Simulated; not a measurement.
# RuSr2H6, PBE: a self-consistent calculation at fixed positions

Program: an electronic-structure code (development build), plane waves with its own PAW datasets. The cell is strained, with displaced atoms. It was generated, and needn't be a real material.

## Input

Lengths are in Å, energies in eV and positions fractional. Keys for the starting density, mixing and convergence are left out.

```yaml
crystal:
  lattice:
    - [-0.019592, 3.767087, 3.800617]
    - [3.80644, -0.031376, 3.8124]
    - [3.764394, 3.736825, 0.01067]
  atoms:
    - { symbol: Ru, position: [0.003681, 0.995158, 0.001063] }
    - { symbol: Sr, position: [0.245669, 0.24984, 0.253049] }
    - { symbol: Sr, position: [0.739864, 0.757744, 0.74502] }
    - { symbol: H, position: [0.776051, 0.236871, 0.219923] }
    - { symbol: H, position: [0.202451, 0.795825, 0.226594] }
    - { symbol: H, position: [0.229846, 0.788065, 0.766131] }
    - { symbol: H, position: [0.790704, 0.209756, 0.788468] }
    - { symbol: H, position: [0.218146, 0.22016, 0.779121] }
    - { symbol: H, position: [0.781924, 0.758998, 0.229995] }
kpoints:
  mp_grid: { grid: [4, 4, 4], shift: [0.0, 0.0, 0.5] }
magnetization:
  spin_polarized: false
scf:
  occupations: { method: fermi_dirac }
  lower_state_search: "off"
hamiltonian:
  pseudopotentials: { kind: paw }
  xc: pbe
basis:
  ecutwfc: 420
```

## Result

- Free energy: -13067.3856 eV per cell, -1451.9317 eV per atom (its zero depends on the PAW datasets)
- Energy extrapolated to zero smearing: -13067.3855 eV per cell
- Valence electrons: 42
- k-points at the start of the run: 32
- Spin: not polarised

Electrons near each atom are the smooth valence density's integral over a sphere (radii in Å: Ru 1.40, Sr 1.40, H 0.66). The spheres may overlap, only waves up to 11 Å⁻¹ are summed, and the values aren't ionic charges.

| Atom | Electrons |
|---|---|
| Ru 1 | 15.84 |
| Sr 2 | 8.04 |
| Sr 3 | 8.04 |
| H 4 | 0.68 |
| H 5 | 0.74 |
| H 6 | 0.71 |
| H 7 | 0.74 |
| H 8 | 0.71 |
| H 9 | 0.68 |

Long-wave Fourier components of the smooth valence density, as its integral over the cell times exp(-iG·r), in electrons:

| h k l | d, Å | Re | Im |
|---|---|---|---|
| 0 1 0 | 4.407 | 13.9 | 0.38 |
| 1 0 0 | 4.389 | 13.5 | -0.30 |
| 1 1 1 | 4.358 | 13.7 | 0.00 |
| 0 0 1 | 4.342 | 13.1 | -0.11 |
| 1 1 0 | 3.801 | 1.58 | -0.43 |
| 0 1 1 | 3.795 | 1.57 | 0.52 |
| 1 0 1 | 3.767 | 1.69 | -0.92 |
| 1 -1 0 | 2.696 | 15.6 | -0.11 |
| 1 2 1 | 2.693 | 15.5 | 0.25 |
| 1 0 -1 | 2.678 | 15.4 | 0.28 |
| 0 1 -1 | 2.676 | 15.4 | -0.24 |
| 2 1 1 | 2.675 | 15.4 | 0.27 |
| 1 1 2 | 2.652 | 15.2 | 0.35 |
| 0 2 1 | 2.301 | 6.79 | 0.42 |

This state isn't known to be the ground state.
